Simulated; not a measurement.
# Ba4Yb2Re2O12, LDA: a self-consistent calculation at fixed positions

Program: an electronic-structure code (development build), plane waves with its own PAW datasets. The cell is strained, with displaced atoms. It was generated, and needn't be a real material.

## Input

Lengths are in Å, energies in eV and positions fractional. Keys for the starting density, mixing and convergence are left out.

```yaml
crystal:
  lattice:
    - [-4.200169, -0.006161, 4.204947]
    - [4.201764, 0.008026, 4.206542]
    - [0.014186, 8.397708, 0.001865]
  atoms:
    - { symbol: Ba, position: [0.991503, 0.509026, 0.253542] }
    - { symbol: Ba, position: [0.485622, 0.020016, 0.74984] }
    - { symbol: Ba, position: [0.988605, 0.498971, 0.75105] }
    - { symbol: Ba, position: [0.482503, 0.981967, 0.254337] }
    - { symbol: Yb, position: [0.011381, 0.004054, 0.493581], spin: 1.0 }
    - { symbol: Yb, position: [0.49223, 0.511111, 0.995368], spin: 1.0 }
    - { symbol: Re, position: [0.001472, 0.989286, 0.010589], spin: 2.0 }
    - { symbol: Re, position: [0.487, 0.464929, 0.506126], spin: 2.0 }
    - { symbol: O, position: [0.246231, 0.76746, 0.513562] }
    - { symbol: O, position: [0.747594, 0.254465, 0.998047] }
    - { symbol: O, position: [0.000375, 0.990041, 0.250941] }
    - { symbol: O, position: [0.500222, 0.507269, 0.764638] }
    - { symbol: O, position: [0.2751, 0.752652, 0.998371] }
    - { symbol: O, position: [0.76133, 0.25283, 0.50502] }
    - { symbol: O, position: [0.995734, 0.996922, 0.756454] }
    - { symbol: O, position: [0.501209, 0.511107, 0.237463] }
    - { symbol: O, position: [0.271597, 0.249098, 0.001078] }
    - { symbol: O, position: [0.745089, 0.741288, 0.503099] }
    - { symbol: O, position: [0.253827, 0.253374, 0.506266] }
    - { symbol: O, position: [0.764559, 0.746212, 0.008235] }
kpoints:
  mp_grid: { grid: [3, 3, 2], shift: [0.5, 0.5, 0.0] }
magnetization:
  spin_polarized: true
scf:
  occupations: { method: gaussian, width: 0.2885 }
hamiltonian:
  pseudopotentials: { kind: paw }
  xc: lda
basis:
  ecutwfc: 420
```

## Result

- Free energy: -78135.0533 eV per cell, -3906.7527 eV per atom (its zero depends on the PAW datasets)
- Energy extrapolated to zero smearing: -78134.7771 eV per cell
- Valence electrons: 190
- k-points at the start of the run: 10
- Spin: collinear
- Total spin moment of the cell: about 0.1 μB

Electrons near each atom are the smooth valence density's integral over a sphere (radii in Å: Ba 1.40, Yb 1.40, Re 1.40, O 0.95). The spheres may overlap, only waves up to 11 Å⁻¹ are summed, and the values aren't ionic charges. The spin moments are the program's own, from other spheres that don't overlap.

| Atom | Electrons | Spin moment, μB |
|---|---|---|
| Ba 1 | 7.35 | 0.00 |
| Ba 2 | 7.37 | 0.00 |
| Ba 3 | 7.35 | 0.00 |
| Ba 4 | 7.36 | 0.00 |
| Yb 5 | 22.84 | -0.31 |
| Yb 6 | 23.18 | -0.42 |
| Re 7 | 13.53 | 0.17 |
| Re 8 | 13.61 | 0.22 |
| O 9 | 5.63 | 0.00 |
| O 10 | 5.57 | 0.00 |
| O 11 | 5.68 | 0.01 |
| O 12 | 5.66 | 0.00 |
| O 13 | 5.68 | 0.00 |
| O 14 | 5.63 | 0.02 |
| O 15 | 5.58 | 0.01 |
| O 16 | 5.60 | 0.00 |
| O 17 | 5.61 | -0.01 |
| O 18 | 5.56 | 0.00 |
| O 19 | 5.74 | 0.02 |
| O 20 | 5.63 | 0.01 |

Long-wave Fourier components of the smooth valence density, as the integral over the cell of the density times exp(-iG·r), in electrons:

| h k l | d, Å | Re | Im |
|---|---|---|---|
| 0 0 1 | 8.398 | 0.87 | 0.22 |
| 0 1 0 | 5.946 | 0.13 | 0.51 |
| 1 0 0 | 5.943 | -1.02 | -3.89 |
| 0 1 1 | 4.859 | -16.5 | 2.53 |
| 1 0 -1 | 4.856 | -19.9 | 3.85 |
| 1 0 1 | 4.846 | -19.4 | -1.28 |
| 0 1 -1 | 4.846 | -21.4 | 7.49 |
| 1 1 0 | 4.206 | 58.1 | -1.15 |
| 1 -1 0 | 4.201 | 58.4 | -4.17 |
| 0 0 2 | 4.199 | 58.3 | -0.53 |
| 1 -1 -1 | 3.762 | 0.60 | 4.53 |
| 1 1 1 | 3.761 | 0.69 | 0.29 |
| 1 1 -1 | 3.760 | 2.69 | 0.07 |
| 1 -1 1 | 3.752 | 1.58 | 2.33 |

This state isn't known to be the ground state.
